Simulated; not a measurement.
# KAs4O6Br, PBE: a self-consistent calculation at fixed positions

Program: an electronic-structure code (development build), plane waves with its own PAW datasets. The cell is strained, with displaced atoms. It was generated, and needn't be a real material.

## Input

Lengths are in Å, energies in eV and positions fractional. Keys for the starting density, mixing and convergence are left out.

```yaml
crystal:
  lattice:
    - [5.417094, -0.127637, -0.055599]
    - [-2.819084, 4.777093, 0.06177]
    - [-0.094709, 0.066819, 9.087767]
  atoms:
    - { symbol: K, position: [0.997162, 0.002141, 0.492773] }
    - { symbol: As, position: [0.330164, 0.660236, 0.216046] }
    - { symbol: As, position: [0.68425, 0.352354, 0.205141] }
    - { symbol: As, position: [0.331753, 0.665929, 0.79327] }
    - { symbol: As, position: [0.666411, 0.342726, 0.806109] }
    - { symbol: O, position: [0.523129, 0.996533, 0.313117] }
    - { symbol: O, position: [0.545033, 0.53101, 0.31577] }
    - { symbol: O, position: [0.989699, 0.503729, 0.317632] }
    - { symbol: O, position: [0.986669, 0.505336, 0.688629] }
    - { symbol: O, position: [0.505983, 0.498524, 0.68244] }
    - { symbol: O, position: [0.496706, 0.010808, 0.684209] }
    - { symbol: Br, position: [0.00168, 0.999467, 0.000372] }
kpoints:
  mp_grid: { grid: [4, 4, 2], shift: [0.0, 0.0, 0.0] }
magnetization:
  spin_polarized: false
scf:
  occupations: { method: fermi_dirac }
  lower_state_search: "off"
hamiltonian:
  pseudopotentials: { kind: paw }
  xc: pbe
basis:
  ecutwfc: 420
```

## Result

- Free energy: -27150.3601 eV per cell, -2262.5300 eV per atom (its zero depends on the PAW datasets)
- Energy extrapolated to zero smearing: -27150.3601 eV per cell
- Valence electrons: 112
- k-points at the start of the run: 20
- Spin: not polarised

Electrons near each atom are the smooth valence density's integral over a sphere (radii in Å: K 1.40, As 1.40, O 0.95, Br 1.40). The spheres may overlap, only waves up to 11 Å⁻¹ are summed, and the values aren't ionic charges.

| Atom | Electrons |
|---|---|
| K 1 | 7.78 |
| As 2 | 14.78 |
| As 3 | 14.87 |
| As 4 | 14.49 |
| As 5 | 14.59 |
| O 6 | 5.69 |
| O 7 | 5.70 |
| O 8 | 5.81 |
| O 9 | 5.72 |
| O 10 | 5.65 |
| O 11 | 5.64 |
| Br 12 | 6.02 |

Long-wave Fourier components of the smooth valence density, as its integral over the cell times exp(-iG·r), in electrons:

| h k l | d, Å | Re | Im |
|---|---|---|---|
| 0 0 1 | 9.086 | -0.20 | -0.83 |
| 1 -1 0 | 4.790 | -22.5 | -1.60 |
| 0 1 0 | 4.709 | -25.6 | 1.88 |
| 1 0 0 | 4.600 | -21.7 | 3.66 |
| 0 0 2 | 4.543 | -50.6 | 3.20 |
| 1 -1 -1 | 4.281 | -5.73 | -1.30 |
| 0 1 1 | 4.205 | -3.41 | -0.81 |
| 1 -1 1 | 4.194 | -2.69 | -1.15 |
| 0 1 -1 | 4.157 | -6.33 | -2.07 |
| 1 0 -1 | 4.122 | -6.32 | 1.52 |
| 1 0 1 | 4.087 | -1.43 | -1.26 |
| 1 -1 -2 | 3.338 | 33.0 | 0.28 |
| 0 1 2 | 3.292 | 33.2 | -3.27 |
| 1 -1 2 | 3.256 | 31.4 | -0.96 |

This state isn't known to be the ground state.
